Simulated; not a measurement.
# Cu2Ni2S4, LDA: a self-consistent calculation at fixed positions

Program: an electronic-structure code (development build), plane waves with its own PAW datasets. The cell is a known structure type with other elements put in, at an estimated volume. It was generated, and needn't be a real material.

## Input

Lengths are in Å, energies in eV and positions fractional. Keys for the starting density, mixing and convergence are left out.

```yaml
crystal:
  lattice:
    - [0.0, 5.31416365, 0.0]
    - [5.31416365, 0.0, 0.0]
    - [2.65708183, 2.65708183, -5.23604033]
  atoms:
    - { symbol: Cu, position: [0.0, 0.0, 0.0] }
    - { symbol: Cu, position: [0.75, 0.25, 0.5] }
    - { symbol: Ni, position: [0.5, 0.5, 0.0] }
    - { symbol: Ni, position: [0.25, 0.75, 0.5] }
    - { symbol: S, position: [0.375, 0.3824, 0.75] }
    - { symbol: S, position: [0.6176, 0.125, 0.25] }
    - { symbol: S, position: [0.875, 0.8676, 0.75] }
    - { symbol: S, position: [0.1324, 0.625, 0.25] }
kpoints:
  mp_grid: { grid: [4, 4, 4], shift: [0.0, 0.0, 0.5] }
magnetization:
  spin_polarized: false
scf:
  occupations: { method: fermi_dirac }
  lower_state_search: "off"
hamiltonian:
  pseudopotentials: { kind: paw }
  xc: lda
basis:
  ecutwfc: 420
```

## Result

- Free energy: -28137.9042 eV per cell, -3517.2380 eV per atom (its zero depends on the PAW datasets)
- Energy extrapolated to zero smearing: -28137.7774 eV per cell
- Valence electrons: 98
- k-points at the start of the run: 11
- Spin: not polarised

Electrons near each atom are the smooth valence density's integral over a sphere (radii in Å: Cu 1.40, Ni 1.38, S 1.32). The spheres may overlap, only waves up to 11 Å⁻¹ are summed, and the values aren't ionic charges.

| Atom | Electrons |
|---|---|
| Cu 1 | 18.75 |
| Cu 2 | 18.75 |
| Ni 3 | 17.79 |
| Ni 4 | 17.79 |
| S 5 | 5.32 |
| S 6 | 5.32 |
| S 7 | 5.32 |
| S 8 | 5.32 |

Long-wave Fourier components of the smooth valence density, as its integral over the cell times exp(-iG·r), in electrons:

| h k l | d, Å | Re | Im |
|---|---|---|---|
| 0 1 0 | 4.739 | 0.70 | -0.70 |
| 0 1 1 | 4.739 | 0.70 | 0.70 |
| 1 0 0 | 4.739 | 0.70 | 0.70 |
| 1 0 1 | 4.739 | 0.70 | -0.70 |
| 1 1 0 | 3.053 | 56.5 | 10.5 |
| 1 1 2 | 3.053 | 56.5 | -10.5 |
| 1 -1 1 | 3.053 | 56.5 | 10.5 |
| 1 -1 -1 | 3.053 | 56.5 | -10.5 |
| 0 1 2 | 2.918 | 1.14 | -1.14 |
| 0 1 -1 | 2.918 | 1.14 | 1.14 |
| 1 0 2 | 2.918 | 1.14 | 1.14 |
| 1 0 -1 | 2.918 | 1.14 | -1.14 |
| 0 2 1 | 2.657 | 44.7 | 0.00 |
| 2 0 1 | 2.657 | 44.7 | 0.00 |

This state isn't known to be the ground state.
